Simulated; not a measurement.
# Sr4O6Cl2Mg2, PBE: a self-consistent calculation at fixed positions

Program: an electronic-structure code (development build), plane waves with its own PAW datasets. The cell is a known structure type with other elements put in, at an estimated volume. It was generated, and needn't be a real material.

## Input

Lengths are in Å, energies in eV and positions fractional. Keys for the starting density, mixing and convergence are left out.

```yaml
crystal:
  lattice:
    - [3.856775, 0.0, 0.0]
    - [0.0, 3.856775, 0.0]
    - [0.0, 0.0, 14.795028]
  atoms:
    - { symbol: Sr, position: [0.25, 0.25, 0.34372] }
    - { symbol: Sr, position: [0.75, 0.75, 0.65628] }
    - { symbol: O, position: [0.75, 0.25, 0.2311] }
    - { symbol: O, position: [0.25, 0.75, 0.2311] }
    - { symbol: O, position: [0.25, 0.75, 0.7689] }
    - { symbol: O, position: [0.75, 0.25, 0.7689] }
    - { symbol: Cl, position: [0.75, 0.75, 0.4264] }
    - { symbol: Cl, position: [0.25, 0.25, 0.5736] }
    - { symbol: O, position: [0.75, 0.75, 0.0734] }
    - { symbol: O, position: [0.25, 0.25, 0.9266] }
    - { symbol: Sr, position: [0.25, 0.25, 0.09083] }
    - { symbol: Sr, position: [0.75, 0.75, 0.90917] }
    - { symbol: Mg, position: [0.75, 0.75, 0.2103] }
    - { symbol: Mg, position: [0.25, 0.25, 0.7897] }
kpoints:
  mp_grid: { grid: [5, 5, 2], shift: [0.0, 0.0, 0.0] }
magnetization:
  spin_polarized: false
scf:
  occupations: { method: methfessel_paxton, width: 0.0735 }
  lower_state_search: "off"
hamiltonian:
  pseudopotentials: { kind: paw }
  xc: pbe
basis:
  ecutwfc: 420
```

## Result

- Free energy: -23606.4395 eV per cell, -1686.1743 eV per atom (its zero depends on the PAW datasets)
- Energy extrapolated to zero smearing: -23606.4402 eV per cell
- Valence electrons: 110
- k-points at the start of the run: 12
- Spin: not polarised

Electrons near each atom are the smooth valence density's integral over a sphere (radii in Å: Sr 1.40, O 0.95, Cl 1.28, Mg 1.40). The spheres may overlap, only waves up to 11 Å⁻¹ are summed, and the values aren't ionic charges.

| Atom | Electrons |
|---|---|
| Sr 1 | 8.10 |
| Sr 2 | 8.10 |
| O 3 | 5.64 |
| O 4 | 5.64 |
| O 5 | 5.64 |
| O 6 | 5.64 |
| Cl 7 | 6.27 |
| Cl 8 | 6.27 |
| O 9 | 5.60 |
| O 10 | 5.60 |
| Sr 11 | 8.07 |
| Sr 12 | 8.07 |
| Mg 13 | 10.27 |
| Mg 14 | 10.27 |

Long-wave Fourier components of the smooth valence density, as its integral over the cell times exp(-iG·r), in electrons:

| h k l | d, Å | Re | Im |
|---|---|---|---|
| 0 0 1 | 14.795 | 11.6 | 0.00 |
| 0 0 2 | 7.397 | -23.6 | 0.00 |
| 0 0 3 | 4.932 | -7.28 | 0.00 |
| 0 1 1 | 3.732 | 7.72 | 0.00 |
| 0 1 -1 | 3.732 | -7.72 | 0.00 |
| 1 0 1 | 3.732 | 7.72 | 0.00 |
| 1 0 -1 | 3.732 | -7.72 | 0.00 |
| 0 0 4 | 3.699 | 5.47 | 0.00 |
| 0 1 2 | 3.420 | 8.52 | 0.00 |
| 0 1 -2 | 3.420 | -8.52 | 0.00 |
| 1 0 2 | 3.420 | 8.52 | 0.00 |
| 1 0 -2 | 3.420 | -8.52 | 0.00 |
| 0 1 3 | 3.038 | -5.53 | 0.00 |
| 0 1 -3 | 3.038 | 5.53 | 0.00 |

This state isn't known to be the ground state.
